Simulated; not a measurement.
# Se6Ga6, PBE: a self-consistent calculation at fixed positions

Program: an electronic-structure code (development build), plane waves with its own PAW datasets. The cell is a slab in vacuum. It was generated, and needn't be a real material.

## Input

Lengths are in Å, energies in eV and positions fractional. Keys for the starting density, mixing and convergence are left out.

```yaml
crystal:
  lattice:
    - [8.355864, 0.0, 0.0]
    - [-0.870687, -3.694278, 0.0]
    - [0.0, 0.0, 21.450862]
  atoms:
    - { symbol: Se, position: [0.794216, 0.426397, 0.20002] }
    - { symbol: Se, position: [0.048923, 0.489992, 0.06314] }
    - { symbol: Se, position: [0.087916, 0.001386, 0.36938] }
    - { symbol: Se, position: [0.494775, 0.731882, 0.327707] }
    - { symbol: Ga, position: [0.384294, 0.707364, 0.220711] }
    - { symbol: Ga, position: [0.434255, 0.182182, 0.042054] }
    - { symbol: Ga, position: [0.643229, 0.281006, 0.318585] }
    - { symbol: Ga, position: [0.899058, 0.429215, 0.383456] }
    - { symbol: Se, position: [0.189048, 0.109965, 0.209503] }
    - { symbol: Se, position: [0.633251, 0.811404, 0.051939] }
    - { symbol: Ga, position: [0.607498, 0.828476, 0.166758] }
    - { symbol: Ga, position: [0.229867, 0.065154, 0.108006] }
kpoints:
  mp_grid: { grid: [3, 5, 1], shift: [0.0, 0.5, 0.0] }
magnetization:
  spin_polarized: false
scf:
  occupations: { method: fermi_dirac }
  lower_state_search: "off"
hamiltonian:
  pseudopotentials: { kind: paw }
  xc: pbe
basis:
  ecutwfc: 420
```

## Result

- Free energy: -55514.6852 eV per cell, -4626.2238 eV per atom (its zero depends on the PAW datasets)
- Energy extrapolated to zero smearing: -55514.6445 eV per cell
- Valence electrons: 174
- k-points at the start of the run: 8
- Spin: not polarised

Electrons near each atom are the smooth valence density's integral over a sphere (radii in Å: Se 1.40, Ga 1.40). The spheres may overlap, only waves up to 11 Å⁻¹ are summed, and the values aren't ionic charges.

| Atom | Electrons |
|---|---|
| Se 1 | 14.93 |
| Se 2 | 14.89 |
| Se 3 | 14.96 |
| Se 4 | 15.27 |
| Ga 5 | 12.35 |
| Ga 6 | 12.09 |
| Ga 7 | 12.29 |
| Ga 8 | 11.94 |
| Se 9 | 15.17 |
| Se 10 | 15.02 |
| Ga 11 | 12.28 |
| Ga 12 | 12.41 |

Long-wave Fourier components of the smooth valence density, as its integral over the cell times exp(-iG·r), in electrons:

| h k l | d, Å | Re | Im |
|---|---|---|---|
| 0 0 1 | 21.451 | 36.6 | -123 |
| 0 0 2 | 10.725 | -23.8 | -20.7 |
| 1 0 0 | 8.133 | -13.9 | -2.04 |
| 1 0 1 | 7.605 | -16.0 | 3.45 |
| 1 0 -1 | 7.605 | -14.2 | -19.5 |
| 0 0 3 | 7.150 | 21.1 | -29.9 |
| 1 0 2 | 6.481 | -0.05 | 8.79 |
| 1 0 -2 | 6.481 | 22.1 | -12.0 |
| 1 0 3 | 5.370 | -9.91 | -10.6 |
| 1 0 -3 | 5.370 | -4.90 | 25.3 |
| 0 0 4 | 5.363 | -18.8 | -23.2 |
| 1 0 4 | 4.477 | -20.1 | 16.6 |
| 1 0 -4 | 4.477 | -20.5 | -19.2 |
| 0 0 5 | 4.290 | 24.9 | -1.99 |

This state isn't known to be the ground state.
